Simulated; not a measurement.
# ZnAgF3, HSE06: a self-consistent calculation at fixed positions

Program: an electronic-structure code (development build), plane waves with its own PAW datasets. The cell is strained, with displaced atoms. It was generated, and needn't be a real material.

## Input

Lengths are in Å, energies in eV and positions fractional. Keys for the starting density, mixing and convergence are left out.

```yaml
crystal:
  lattice:
    - [3.962877, -0.016398, -0.003546]
    - [-0.016398, 3.892575, -0.031036]
    - [-0.003546, -0.031036, 3.844504]
  atoms:
    - { symbol: Zn, position: [0.551666, 0.504437, 0.522857] }
    - { symbol: Ag, position: [0.047569, 0.108621, 0.985687] }
    - { symbol: F, position: [0.483982, 0.538966, 0.041817] }
    - { symbol: F, position: [0.984375, 0.533115, 0.507739] }
    - { symbol: F, position: [0.465818, 0.005539, 0.491868] }
kpoints:
  mp_grid: { grid: [3, 3, 3], shift: [0, 0, 0] }
magnetization:
  spin_polarized: false
scf:
  occupations: { method: fermi_dirac }
hamiltonian:
  pseudopotentials: { kind: paw }
  xc: hse06
basis:
  ecutwfc: 420
```

## Result

The hybrid ran on the mesh above. Its free energy and density were then corrected to a 5×5×5 mesh, by adding the change that a PBE run showed between the two meshes.

- Free energy: -13337.2270 eV per cell, -2667.4454 eV per atom (its zero depends on the PAW datasets)
- Valence electrons: 52
- k-points at the start of the run: 14
- Spin: not polarised

Electrons near each atom are the smooth valence density's integral over a sphere (radii in Å: Zn 1.40, Ag 1.40, F 0.96). The spheres may overlap, only waves up to 11 Å⁻¹ are summed, and the values aren't ionic charges.

| Atom | Electrons |
|---|---|
| Zn 1 | 12.52 |
| Ag 2 | 17.79 |
| F 3 | 6.79 |
| F 4 | 6.83 |
| F 5 | 6.77 |

Long-wave Fourier components of the smooth valence density, as its integral over the cell times exp(-iG·r), in electrons:

| h k l | d, Å | Re | Im |
|---|---|---|---|
| 1 0 0 | 3.963 | -0.83 | -2.67 |
| 0 1 0 | 3.892 | -3.80 | -6.48 |
| 0 0 1 | 3.844 | -1.00 | 1.05 |
| 1 -1 0 | 2.788 | 13.7 | 1.01 |
| 1 1 0 | 2.765 | 9.01 | -13.9 |
| 1 0 -1 | 2.762 | 14.1 | -7.79 |
| 0 1 -1 | 2.757 | 11.2 | -7.89 |
| 1 0 1 | 2.757 | 13.5 | -4.15 |
| 0 1 1 | 2.713 | 12.9 | -6.82 |
| 1 -1 1 | 2.268 | 15.7 | 10.5 |
| 1 1 -1 | 2.259 | 11.3 | -6.39 |
| 1 -1 -1 | 2.246 | 14.8 | 9.00 |
| 1 1 1 | 2.231 | 12.8 | -5.69 |
| 2 0 0 | 1.981 | 23.6 | -5.47 |

This state isn't known to be the ground state.
